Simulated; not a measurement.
# Sr4Te6, r2SCAN: a self-consistent calculation at fixed positions

Program: an electronic-structure code (development build), plane waves with its own PAW datasets. The cell is a known structure type with other elements put in, then strained and with its atoms displaced. It was generated, and needn't be a real material.

## Input

Lengths are in Å, energies in eV and positions fractional. Keys for the starting density, mixing and convergence are left out.

```yaml
crystal:
  lattice:
    - [3.917902, 5.654441, 0.036668]
    - [3.921628, -5.65706, 0.06801]
    - [-0.108164, 0.022758, -8.179252]
  atoms:
    - { symbol: Sr, position: [0.580465, 0.417537, 0.325529] }
    - { symbol: Sr, position: [0.423726, 0.569663, 0.829579] }
    - { symbol: Sr, position: [0.089869, 0.905922, 0.048543] }
    - { symbol: Sr, position: [0.909281, 0.109839, 0.545193] }
    - { symbol: Te, position: [0.789241, 0.217953, 0.00185] }
    - { symbol: Te, position: [0.191196, 0.787171, 0.476206] }
    - { symbol: Te, position: [0.059169, 0.402291, 0.176413] }
    - { symbol: Te, position: [0.943552, 0.599829, 0.659285] }
    - { symbol: Te, position: [0.603637, 0.945504, 0.171988] }
    - { symbol: Te, position: [0.394722, 0.04917, 0.666475] }
kpoints:
  mp_grid: { grid: [3, 3, 3], shift: [0.5, 0.5, 0.5] }
magnetization:
  spin_polarized: false
scf:
  occupations: { method: fermi_dirac, width: 0.0982 }
  lower_state_search: "off"
hamiltonian:
  pseudopotentials: { kind: paw }
  xc: r2scan
basis:
  ecutwfc: 500
```

## Result

- Free energy: -56190.1475 eV per cell, -5619.0148 eV per atom (its zero depends on the PAW datasets)
- Energy extrapolated to zero smearing: -56190.0195 eV per cell
- Valence electrons: 136
- k-points at the start of the run: 14
- Spin: not polarised

Electrons near each atom are the smooth valence density's integral over a sphere (radii in Å: Sr 1.40, Te 1.40). The spheres may overlap, only waves up to 11 Å⁻¹ are summed, and the values aren't ionic charges.

| Atom | Electrons |
|---|---|
| Sr 1 | 7.97 |
| Sr 2 | 7.94 |
| Sr 3 | 7.97 |
| Sr 4 | 7.97 |
| Te 5 | 14.64 |
| Te 6 | 14.59 |
| Te 7 | 14.44 |
| Te 8 | 14.42 |
| Te 9 | 14.39 |
| Te 10 | 14.35 |

Long-wave Fourier components of the smooth valence density, as its integral over the cell times exp(-iG·r), in electrons:

| h k l | d, Å | Re | Im |
|---|---|---|---|
| 0 0 1 | 8.177 | -1.54 | -3.68 |
| 0 1 0 | 6.444 | 8.34 | -0.74 |
| 1 0 0 | 6.441 | 11.8 | 0.41 |
| 1 -1 0 | 5.656 | -39.2 | -1.79 |
| 0 1 -1 | 5.124 | 7.64 | -17.1 |
| 1 0 -1 | 5.106 | -10.5 | 18.4 |
| 1 0 1 | 5.014 | 5.26 | 15.9 |
| 0 1 1 | 5.001 | -7.10 | -17.6 |
| 1 -1 1 | 4.664 | 22.8 | 28.0 |
| 1 -1 -1 | 4.639 | -20.9 | 23.7 |
| 0 0 2 | 4.088 | 1.80 | -33.5 |
| 1 1 0 | 3.919 | 2.50 | 0.64 |
| 1 1 -1 | 3.571 | -0.19 | 0.62 |
| 1 1 1 | 3.498 | 3.11 | -1.39 |

This state isn't known to be the ground state.
